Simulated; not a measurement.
# Ca12Si18Ag6, r2SCAN: a self-consistent calculation at fixed positions

Program: an electronic-structure code (development build), plane waves with its own PAW datasets. The cell is a slab in vacuum. It was generated, and needn't be a real material.

## Input

Lengths are in Å, energies in eV and positions fractional. Keys for the starting density, mixing and convergence are left out.

```yaml
crystal:
  lattice:
    - [8.434192, 0.0, 0.0]
    - [2.126115, -5.740639, 0.0]
    - [0.0, 0.0, 32.27008493]
  atoms:
    - { symbol: Ca, position: [0.952861, 0.255692, 0.27690564] }
    - { symbol: Ca, position: [0.641817, 0.481667, 0.45510139] }
    - { symbol: Ca, position: [0.343403, 0.651347, 0.62595993] }
    - { symbol: Ca, position: [0.771692, 0.880392, 0.37349065] }
    - { symbol: Ca, position: [0.499113, 0.049821, 0.54424057] }
    - { symbol: Ca, position: [0.199207, 0.26669, 0.72325955] }
    - { symbol: Ca, position: [0.411837, 0.313311, 0.28153527] }
    - { symbol: Ca, position: [0.12434, 0.49613, 0.45191173] }
    - { symbol: Ca, position: [0.840679, 0.631165, 0.63556214] }
    - { symbol: Ca, position: [0.296573, 0.87847, 0.37064662] }
    - { symbol: Ca, position: [0.966713, 0.049448, 0.54550189] }
    - { symbol: Ca, position: [0.675231, 0.275072, 0.71294274] }
    - { symbol: Si, position: [0.916728, 0.314897, 0.37618926] }
    - { symbol: Si, position: [0.647085, 0.494496, 0.56170697] }
    - { symbol: Si, position: [0.342912, 0.664744, 0.73659815] }
    - { symbol: Si, position: [0.814837, 0.862011, 0.27225086] }
    - { symbol: Si, position: [0.475569, 0.068545, 0.44387248] }
    - { symbol: Si, position: [0.200538, 0.239286, 0.61637747] }
    - { symbol: Si, position: [0.652572, 0.427926, 0.36070955] }
    - { symbol: Si, position: [0.336283, 0.646313, 0.5307305] }
    - { symbol: Si, position: [0.051108, 0.784741, 0.70777445] }
    - { symbol: Si, position: [0.064727, 0.739299, 0.28968854] }
    - { symbol: Si, position: [0.794598, 0.918758, 0.46801626] }
    - { symbol: Si, position: [0.486439, 0.092548, 0.64359062] }
    - { symbol: Si, position: [0.258516, 0.885214, 0.26340185] }
    - { symbol: Si, position: [0.991539, 0.034669, 0.43558724] }
    - { symbol: Si, position: [0.713707, 0.229868, 0.61251899] }
    - { symbol: Si, position: [0.409725, 0.344686, 0.38769558] }
    - { symbol: Si, position: [0.140247, 0.500209, 0.55852449] }
    - { symbol: Si, position: [0.853369, 0.638796, 0.72995219] }
    - { symbol: Ag, position: [0.150257, 0.440092, 0.35865283] }
    - { symbol: Ag, position: [0.838707, 0.670191, 0.53316516] }
    - { symbol: Ag, position: [0.550685, 0.785456, 0.70094805] }
    - { symbol: Ag, position: [0.58718, 0.700255, 0.29837955] }
    - { symbol: Ag, position: [0.253087, 0.904894, 0.47386593] }
    - { symbol: Ag, position: [0.985961, 0.075531, 0.64110209] }
kpoints:
  mp_grid: { grid: [3, 3, 1], shift: [0.0, 0.0, 0.0] }
magnetization:
  spin_polarized: false
scf:
  occupations: { method: fermi_dirac }
  lower_state_search: "off"
hamiltonian:
  pseudopotentials: { kind: paw }
  xc: r2scan
efield:
  axis: 3
  dipole_correction: true
  amplitude: -0.108
basis:
  ecutwfc: 500
```

## Result

- Free energy: -78995.2418 eV per cell, -2194.3123 eV per atom (its zero depends on the PAW datasets)
- Energy extrapolated to zero smearing: -78995.0168 eV per cell
- Valence electrons: 306
- k-points at the start of the run: 5
- Spin: not polarised

Electrons near each atom are the smooth valence density's integral over a sphere (radii in Å: Ca 1.40, Si 1.40, Ag 1.40). The spheres may overlap, only waves up to 11 Å⁻¹ are summed, and the values aren't ionic charges.

| Atom | Electrons |
|---|---|
| Ca 1 | 8.39 |
| Ca 2 | 8.35 |
| Ca 3 | 8.38 |
| Ca 4 | 8.39 |
| Ca 5 | 8.37 |
| Ca 6 | 8.32 |
| Ca 7 | 8.28 |
| Ca 8 | 8.39 |
| Ca 9 | 8.40 |
| Ca 10 | 8.35 |
| Ca 11 | 8.42 |
| Ca 12 | 8.35 |
| Si 13 | 3.54 |
| Si 14 | 3.44 |
| Si 15 | 3.15 |
| Si 16 | 3.41 |
| Si 17 | 3.25 |
| Si 18 | 3.36 |
| Si 19 | 3.51 |
| Si 20 | 3.40 |
| Si 21 | 3.27 |
| Si 22 | 3.59 |
| Si 23 | 3.38 |
| Si 24 | 3.26 |
| Si 25 | 3.19 |
| Si 26 | 3.48 |
| Si 27 | 3.56 |
| Si 28 | 3.54 |
| Si 29 | 3.40 |
| Si 30 | 3.26 |
| Ag 31 | 18.34 |
| Ag 32 | 18.30 |
| Ag 33 | 18.26 |
| Ag 34 | 18.11 |
| Ag 35 | 18.31 |
| Ag 36 | 18.28 |

Long-wave Fourier components of the smooth valence density, as its integral over the cell times exp(-iG·r), in electrons:

| h k l | d, Å | Re | Im |
|---|---|---|---|
| 0 0 1 | 32.270 | -188 | 0.70 |
| 0 0 2 | 16.135 | -12.1 | -1.73 |
| 0 0 3 | 10.757 | 67.6 | 1.77 |
| 0 0 4 | 8.068 | 12.2 | -0.34 |
| 1 0 0 | 7.909 | 5.92 | -0.72 |
| 1 0 1 | 7.682 | -27.6 | 4.72 |
| 1 0 -1 | 7.682 | 0.43 | 0.85 |
| 1 0 2 | 7.102 | 44.1 | -13.3 |
| 1 0 -2 | 7.102 | -1.08 | 1.15 |
| 0 0 5 | 6.454 | -56.9 | 0.09 |
| 1 0 3 | 6.372 | -28.8 | 13.7 |
| 1 0 -3 | 6.372 | 14.0 | -6.57 |
| 0 1 0 | 5.741 | -1.79 | 32.1 |
| 1 1 0 | 5.677 | -13.1 | -32.0 |

This state isn't known to be the ground state.
